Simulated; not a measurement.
# S8Ir4, a composed functional: a self-consistent calculation at fixed positions

Program: an electronic-structure code (development build), plane waves with its own PAW datasets. The cell is a known structure type with other elements put in, at an estimated volume. It was generated, and needn't be a real material.

## Input

Lengths are in Å, energies in eV and positions fractional. Keys for the starting density, mixing and convergence are left out.

```yaml
crystal:
  lattice:
    - [0.0, 4.783644, 4.783644]
    - [4.783644, 0.0, 4.783644]
    - [4.783644, 4.783644, 0.0]
  atoms:
    - { symbol: S, position: [0.62596, 0.62596, 0.62596] }
    - { symbol: S, position: [0.12212, 0.62596, 0.62596] }
    - { symbol: S, position: [0.62596, 0.62596, 0.12212] }
    - { symbol: S, position: [0.62596, 0.12212, 0.62596] }
    - { symbol: Ir, position: [0.36083, 0.36083, 0.36083] }
    - { symbol: Ir, position: [0.91751, 0.36083, 0.36083] }
    - { symbol: Ir, position: [0.36083, 0.36083, 0.91751] }
    - { symbol: Ir, position: [0.36083, 0.91751, 0.36083] }
    - { symbol: S, position: [0.11142, 0.11142, 0.11142] }
    - { symbol: S, position: [0.66574, 0.11142, 0.11142] }
    - { symbol: S, position: [0.11142, 0.11142, 0.66574] }
    - { symbol: S, position: [0.11142, 0.66574, 0.11142] }
kpoints:
  mp_grid: { grid: [3, 3, 3], shift: [0.0, 0.0, 0.0] }
magnetization:
  spin_polarized: false
scf:
  occupations: { method: fermi_dirac }
  lower_state_search: "off"
hamiltonian:
  pseudopotentials: { kind: paw }
  xc: { exchange: { slater: 0.44, b88: 0.56 }, correlation: pbe }
basis:
  ecutwfc: 420
```

## Result

- Free energy: -54252.4635 eV per cell, -4521.0386 eV per atom (its zero depends on the PAW datasets)
- Energy extrapolated to zero smearing: -54252.3287 eV per cell
- Valence electrons: 116
- k-points at the start of the run: 4
- Spin: not polarised

Electrons near each atom are the smooth valence density's integral over a sphere (radii in Å: S 1.32, Ir 1.40). The spheres may overlap, only waves up to 11 Å⁻¹ are summed, and the values aren't ionic charges.

| Atom | Electrons |
|---|---|
| S 1 | 5.14 |
| S 2 | 5.14 |
| S 3 | 5.14 |
| S 4 | 5.14 |
| Ir 5 | 15.97 |
| Ir 6 | 15.97 |
| Ir 7 | 15.97 |
| Ir 8 | 15.97 |
| S 9 | 5.34 |
| S 10 | 5.34 |
| S 11 | 5.34 |
| S 12 | 5.34 |

Long-wave Fourier components of the smooth valence density, as its integral over the cell times exp(-iG·r), in electrons:

| h k l | d, Å | Re | Im |
|---|---|---|---|
| 0 0 1 | 5.524 | -13.3 | -24.0 |
| 0 1 0 | 5.524 | -13.3 | -24.0 |
| 1 0 0 | 5.524 | -13.3 | -24.0 |
| 1 1 1 | 5.524 | -13.3 | 24.0 |
| 0 1 1 | 4.784 | -6.91 | 0.00 |
| 1 0 1 | 4.784 | -6.91 | 0.00 |
| 1 1 0 | 4.784 | -6.91 | 0.00 |
| 0 1 -1 | 3.382 | 1.77 | 0.00 |
| 1 0 -1 | 3.382 | 1.77 | 0.00 |
| 1 1 2 | 3.382 | 1.77 | 0.00 |
| 1 2 1 | 3.382 | 1.77 | 0.00 |
| 1 -1 0 | 3.382 | 1.77 | 0.00 |
| 2 1 1 | 3.382 | 1.77 | 0.00 |
| 0 1 2 | 2.885 | 14.1 | -11.2 |

This state isn't known to be the ground state.
